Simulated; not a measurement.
# SBa, a composed functional: a self-consistent calculation at fixed positions

Program: an electronic-structure code (development build), plane waves with its own PAW datasets. The cell matches entry 8104341 of the Crystallography Open Database, at 0.983 times its volume per atom.

## Input

Lengths are in Å, energies in eV and positions fractional. Keys for the starting density, mixing and convergence are left out.

```yaml
crystal:
  lattice:
    - [0.0, 3.16923533, 3.16923533]
    - [3.16923533, 0.0, 3.16923533]
    - [3.16923533, 3.16923533, 0.0]
  atoms:
    - { symbol: S, position: [0.5, 0.5, 0.5] }
    - { symbol: Ba, position: [0.0, 0.0, 0.0] }
kpoints:
  mp_grid: { grid: [5, 5, 5], shift: [0.0, 0.0, 0.0] }
magnetization:
  spin_polarized: false
scf:
  occupations: { method: fermi_dirac }
  lower_state_search: "off"
hamiltonian:
  pseudopotentials: { kind: paw }
  xc:
    exchange: { pbe: { weight: 1.0, kappa: 0.684, mu: 0.1554 } }
    correlation: pbe
basis:
  ecutwfc: 420
```

## Result

- Free energy: -6776.0896 eV per cell, -3388.0448 eV per atom (its zero depends on the PAW datasets)
- Energy extrapolated to zero smearing: -6776.0896 eV per cell
- Valence electrons: 16
- k-points at the start of the run: 10
- Spin: not polarised

Electrons near each atom are the smooth valence density's integral over a sphere (radii in Å: S 1.32, Ba 1.40). The spheres may overlap, only waves up to 11 Å⁻¹ are summed, and the values aren't ionic charges.

| Atom | Electrons |
|---|---|
| S 1 | 5.31 |
| Ba 2 | 7.37 |

Long-wave Fourier components of the smooth valence density, as its integral over the cell times exp(-iG·r), in electrons:

| h k l | d, Å | Re | Im |
|---|---|---|---|
| 0 1 0 | 3.659 | 1.07 | 0.00 |
| 1 0 0 | 3.659 | 1.07 | 0.00 |
| 0 0 1 | 3.659 | 1.07 | 0.00 |
| 1 1 1 | 3.659 | 1.07 | 0.00 |
| 0 1 1 | 3.169 | 6.77 | 0.00 |
| 1 0 1 | 3.169 | 6.77 | 0.00 |
| 1 1 0 | 3.169 | 6.77 | 0.00 |
| 0 1 -1 | 2.241 | 2.82 | 0.00 |
| 1 0 -1 | 2.241 | 2.82 | 0.00 |
| 1 2 1 | 2.241 | 2.82 | 0.00 |
| 1 -1 0 | 2.241 | 2.82 | 0.00 |
| 2 1 1 | 2.241 | 2.82 | 0.00 |
| 1 1 2 | 2.241 | 2.82 | 0.00 |
| 0 2 1 | 1.911 | 0.19 | 0.00 |

This state isn't known to be the ground state.
